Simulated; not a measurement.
# Bi2Au2Sr2, PBE: a self-consistent calculation at fixed positions

Program: an electronic-structure code (development build), plane waves with its own PAW datasets. The cell is a known structure type with other elements put in, at an estimated volume. It was generated, and needn't be a real material.

## Input

Lengths are in Å, energies in eV and positions fractional. Keys for the starting density, mixing and convergence are left out.

```yaml
crystal:
  lattice:
    - [2.389439, 4.138629, 0.0]
    - [-2.389439, 4.138629, 0.0]
    - [0.0, 0.0, 9.038396]
  atoms:
    - { symbol: Bi, position: [0.3333, 0.3334, 0.75] }
    - { symbol: Bi, position: [0.6666, 0.6667, 0.25] }
    - { symbol: Au, position: [0.0, 0.0, 0.0] }
    - { symbol: Au, position: [0.0, 0.0, 0.5] }
    - { symbol: Sr, position: [0.3333, 0.3334, 0.25] }
    - { symbol: Sr, position: [0.6666, 0.6667, 0.75] }
kpoints:
  mp_grid: { grid: [4, 4, 2], shift: [0.0, 0.0, 0.0] }
magnetization:
  spin_polarized: false
scf:
  occupations: { method: cold, width: 0.0263 }
  lower_state_search: "off"
hamiltonian:
  pseudopotentials: { kind: paw }
  xc: pbe
basis:
  ecutwfc: 420
```

## Result

- Free energy: -58177.8936 eV per cell, -9696.3156 eV per atom (its zero depends on the PAW datasets)
- Energy extrapolated to zero smearing: -58177.8930 eV per cell
- Valence electrons: 88
- k-points at the start of the run: 14
- Spin: not polarised

Electrons near each atom are the smooth valence density's integral over a sphere (radii in Å: Bi 1.40, Au 1.40, Sr 1.40). The spheres may overlap, only waves up to 11 Å⁻¹ are summed, and the values aren't ionic charges.

| Atom | Electrons |
|---|---|
| Bi 1 | 13.03 |
| Bi 2 | 13.03 |
| Au 3 | 17.66 |
| Au 4 | 17.66 |
| Sr 5 | 8.30 |
| Sr 6 | 8.30 |

Long-wave Fourier components of the smooth valence density, as its integral over the cell times exp(-iG·r), in electrons:

| h k l | d, Å | Re | Im |
|---|---|---|---|
| 0 0 2 | 4.519 | -5.15 | 0.00 |
| 0 1 0 | 4.139 | 12.6 | 0.01 |
| 1 0 0 | 4.139 | 12.6 | -0.01 |
| 1 1 0 | 4.139 | 12.6 | 0.00 |
| 0 1 1 | 3.763 | 6.84 | 0.00 |
| 0 1 -1 | 3.763 | -6.84 | 0.00 |
| 1 0 1 | 3.763 | 6.84 | 0.00 |
| 1 0 -1 | 3.763 | -6.84 | 0.00 |
| 1 1 1 | 3.763 | -6.84 | 0.00 |
| 1 1 -1 | 3.763 | 6.84 | 0.00 |
| 0 1 2 | 3.052 | 36.6 | 0.00 |
| 0 1 -2 | 3.052 | 36.6 | 0.00 |
| 1 0 2 | 3.052 | 36.6 | 0.00 |
| 1 0 -2 | 3.052 | 36.6 | 0.00 |

This state isn't known to be the ground state.
